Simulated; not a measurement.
# Pb2Ti2O6, PBE +U: a self-consistent calculation at fixed positions

Program: an electronic-structure code (development build), plane waves with its own PAW datasets. The cell matches entry 2107523 of the Crystallography Open Database, at 1.049 times its volume per atom.

## Input

Lengths are in Å, energies in eV and positions fractional. Keys for the starting density, mixing and convergence are left out.

```yaml
crystal:
  lattice:
    - [3.97421766, 3.97421766, 0.0]
    - [0.0, 3.97421766, 4.19021548]
    - [3.97421766, 0.0, 4.19021548]
  atoms:
    - { symbol: Pb, position: [0.0, 0.0, 0.0] }
    - { symbol: Pb, position: [0.5, 0.5, 0.5] }
    - { symbol: Ti, position: [0.23265, 0.26735, 0.26735] }
    - { symbol: Ti, position: [0.73265, 0.76735, 0.76735] }
    - { symbol: O, position: [0.449, 0.051, 0.051] }
    - { symbol: O, position: [0.949, 0.551, 0.551] }
    - { symbol: O, position: [0.4475, 0.5525, 0.0525] }
    - { symbol: O, position: [0.9475, 0.0525, 0.5525] }
    - { symbol: O, position: [0.4475, 0.0525, 0.5525] }
    - { symbol: O, position: [0.9475, 0.5525, 0.0525] }
kpoints:
  mp_grid: { grid: [4, 4, 4], shift: [0.0, 0.5, 0.5] }
magnetization:
  spin_polarized: true
scf:
  occupations: { method: fermi_dirac }
hamiltonian:
  pseudopotentials: { kind: paw }
  xc: pbe
  hubbard:
    projectors: all-electron-ortho-atomic
    sites: [{ species: Ti, l: d, u_eff: 2.64 }]
basis:
  ecutwfc: 420
```

## Result

- Free energy: -32220.3619 eV per cell, -3222.0362 eV per atom (its zero depends on the PAW datasets)
- Energy extrapolated to zero smearing: -32220.3619 eV per cell
- Valence electrons: 88
- k-points at the start of the run: 11
- Spin: collinear, with every site's spin moment under 0.01 μB

Electrons near each atom are the smooth valence density's integral over a sphere (radii in Å: Pb 1.40, Ti 1.40, O 0.95). The spheres may overlap, only waves up to 11 Å⁻¹ are summed, and the values aren't ionic charges.

| Atom | Electrons |
|---|---|
| Pb 1 | 11.79 |
| Pb 2 | 11.79 |
| Ti 3 | 11.68 |
| Ti 4 | 11.68 |
| O 5 | 5.67 |
| O 6 | 5.67 |
| O 7 | 5.69 |
| O 8 | 5.69 |
| O 9 | 5.69 |
| O 10 | 5.69 |

Long-wave Fourier components of the smooth valence density, as its integral over the cell times exp(-iG·r), in electrons:

| h k l | d, Å | Re | Im |
|---|---|---|---|
| 0 1 1 | 4.190 | -5.94 | 10.3 |
| 1 0 1 | 3.974 | -8.60 | 0.00 |
| 1 1 0 | 3.974 | -8.60 | 0.00 |
| 1 0 -1 | 2.884 | 20.7 | -2.28 |
| 1 1 2 | 2.884 | 20.7 | 2.28 |
| 1 2 1 | 2.884 | 20.7 | 2.28 |
| 1 -1 0 | 2.884 | 20.7 | -2.28 |
| 0 1 -1 | 2.810 | 18.7 | 0.00 |
| 2 1 1 | 2.810 | 18.7 | 0.00 |
| 0 0 2 | 2.334 | 17.3 | -11.0 |
| 0 2 0 | 2.334 | 17.3 | -11.0 |
| 2 0 0 | 2.334 | 17.3 | 11.0 |
| 2 2 2 | 2.334 | 17.3 | -11.0 |
| 0 2 2 | 2.095 | 23.4 | -23.0 |

This state isn't known to be the ground state.
